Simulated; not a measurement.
# Bi4S7, PBE: a self-consistent calculation at fixed positions

Program: an electronic-structure code (development build), plane waves with its own PAW datasets. The cell is a crystal's, with a point defect. It was generated, and needn't be a real material.

## Input

Lengths are in Å, energies in eV and positions fractional. Keys for the starting density, mixing and convergence are left out.

```yaml
crystal:
  lattice:
    - [-0.028016, 3.975398, 0.023673]
    - [6.483482, -2.032751, -0.002568]
    - [2.95996, -0.089046, -11.787217]
  atoms:
    - { symbol: Bi, position: [0.138221, 0.242825, 0.076314] }
    - { symbol: Bi, position: [0.88595, 0.761086, 0.922319] }
    - { symbol: Bi, position: [0.332865, 0.638878, 0.338162] }
    - { symbol: Bi, position: [0.673601, 0.350144, 0.665697] }
    - { symbol: S, position: [0.954624, 0.943362, 0.305928] }
    - { symbol: S, position: [0.03524, 0.068377, 0.699001] }
    - { symbol: S, position: [0.238679, 0.511057, 0.855362] }
    - { symbol: S, position: [0.740104, 0.492241, 0.145515] }
    - { symbol: S, position: [0.346895, 0.711268, 0.548602] }
    - { symbol: S, position: [0.639683, 0.300164, 0.455009] }
    - { symbol: S, position: [0.488197, 0.989947, 0.997143] }
kpoints:
  mp_grid: { grid: [5, 3, 2], shift: [0.0, 0.5, 0.0] }
magnetization:
  spin_polarized: false
scf:
  occupations: { method: fermi_dirac }
  lower_state_search: "off"
hamiltonian:
  pseudopotentials: { kind: paw }
  xc: pbe
basis:
  ecutwfc: 420
```

## Result

- Free energy: -55901.7674 eV per cell, -5081.9789 eV per atom (its zero depends on the PAW datasets)
- Energy extrapolated to zero smearing: -55901.6036 eV per cell
- Valence electrons: 102
- k-points at the start of the run: 16
- Spin: not polarised

Electrons near each atom are the smooth valence density's integral over a sphere (radii in Å: Bi 1.40, S 1.32). The spheres may overlap, only waves up to 11 Å⁻¹ are summed, and the values aren't ionic charges.

| Atom | Electrons |
|---|---|
| Bi 1 | 12.59 |
| Bi 2 | 12.63 |
| Bi 3 | 12.59 |
| Bi 4 | 12.63 |
| S 5 | 5.12 |
| S 6 | 5.18 |
| S 7 | 5.20 |
| S 8 | 5.19 |
| S 9 | 5.01 |
| S 10 | 5.06 |
| S 11 | 5.26 |

Long-wave Fourier components of the smooth valence density, as its integral over the cell times exp(-iG·r), in electrons:

| h k l | d, Å | Re | Im |
|---|---|---|---|
| 0 0 1 | 11.791 | 8.45 | 0.55 |
| 0 1 0 | 6.277 | -12.4 | -0.36 |
| 0 1 1 | 6.198 | 13.2 | 1.09 |
| 0 0 2 | 5.895 | 5.45 | 0.66 |
| 0 1 -1 | 5.056 | 1.86 | -0.29 |
| 0 1 2 | 4.934 | -26.7 | 0.82 |
| 0 0 3 | 3.930 | 20.4 | -0.55 |
| 0 1 -2 | 3.857 | 32.5 | 0.97 |
| 1 -1 0 | 3.801 | 5.63 | -0.41 |
| 1 0 0 | 3.778 | 3.33 | -1.04 |
| 0 1 3 | 3.766 | -19.8 | 0.29 |
| 1 -1 -1 | 3.711 | 1.63 | 0.83 |
| 1 0 1 | 3.664 | 2.95 | 0.12 |
| 1 0 -1 | 3.535 | 25.4 | -2.16 |

This state isn't known to be the ground state.
